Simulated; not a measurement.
# Rh2O8W2, a composed functional: a self-consistent calculation at fixed positions

Program: an electronic-structure code (development build), plane waves with its own PAW datasets. The cell is a known structure type with other elements put in, at an estimated volume. It was generated, and needn't be a real material.

## Input

Lengths are in Å, energies in eV and positions fractional. Keys for the starting density, mixing and convergence are left out.

```yaml
crystal:
  lattice:
    - [4.61935232, 0.0, 0.0]
    - [0.0, 5.68540286, 0.0]
    - [-0.00258162, 0.0, 4.92829961]
  atoms:
    - { symbol: Rh, position: [0.5, 0.6616, 0.25] }
    - { symbol: Rh, position: [0.5, 0.3384, 0.75] }
    - { symbol: O, position: [0.2241, 0.1105, 0.9204] }
    - { symbol: O, position: [0.7759, 0.1105, 0.5796] }
    - { symbol: O, position: [0.7759, 0.8895, 0.0796] }
    - { symbol: O, position: [0.2241, 0.8895, 0.4204] }
    - { symbol: O, position: [0.2644, 0.3772, 0.3953] }
    - { symbol: O, position: [0.7356, 0.3772, 0.1047] }
    - { symbol: O, position: [0.7356, 0.6228, 0.6047] }
    - { symbol: O, position: [0.2644, 0.6228, 0.8953] }
    - { symbol: W, position: [0.0, 0.1786, 0.25] }
    - { symbol: W, position: [0.0, 0.8214, 0.75] }
kpoints:
  mp_grid: { grid: [4, 3, 4], shift: [0.0, 0.0, 0.0] }
magnetization:
  spin_polarized: false
scf:
  occupations: { method: cold, width: 0.0601 }
  lower_state_search: "off"
hamiltonian:
  pseudopotentials: { kind: paw }
  xc: { exchange: r2scan, correlation: pbesol }
basis:
  ecutwfc: 500
```

## Result

- Free energy: -38225.1870 eV per cell, -3185.4323 eV per atom (its zero depends on the PAW datasets)
- Energy extrapolated to zero smearing: -38225.1860 eV per cell
- Valence electrons: 110
- k-points at the start of the run: 20
- Spin: not polarised

Electrons near each atom are the smooth valence density's integral over a sphere (radii in Å: Rh 1.40, O 0.95, W 1.40). The spheres may overlap, only waves up to 11 Å⁻¹ are summed, and the values aren't ionic charges.

| Atom | Electrons |
|---|---|
| Rh 1 | 16.54 |
| Rh 2 | 16.54 |
| O 3 | 5.83 |
| O 4 | 5.83 |
| O 5 | 5.83 |
| O 6 | 5.83 |
| O 7 | 5.86 |
| O 8 | 5.86 |
| O 9 | 5.86 |
| O 10 | 5.86 |
| W 11 | 13.40 |
| W 12 | 13.40 |

Long-wave Fourier components of the smooth valence density, as its integral over the cell times exp(-iG·r), in electrons:

| h k l | d, Å | Re | Im |
|---|---|---|---|
| 0 1 0 | 5.685 | -4.46 | 0.00 |
| 1 0 0 | 4.619 | -5.52 | 0.00 |
| 0 1 1 | 3.724 | 2.81 | 0.00 |
| 0 1 -1 | 3.724 | -2.81 | 0.00 |
| 1 1 0 | 3.585 | 23.6 | 0.00 |
| 1 -1 0 | 3.585 | 23.6 | 0.00 |
| 1 1 -1 | 2.900 | 28.2 | 0.00 |
| 1 -1 -1 | 2.900 | -28.2 | 0.00 |
| 1 1 1 | 2.899 | -28.4 | 0.00 |
| 1 -1 1 | 2.899 | 28.4 | 0.00 |
| 0 2 0 | 2.843 | -13.8 | 0.00 |
| 0 0 2 | 2.464 | -16.6 | 0.00 |
| 0 2 1 | 2.462 | -7.90 | 0.00 |
| 0 2 -1 | 2.462 | 7.90 | 0.00 |

This state isn't known to be the ground state.
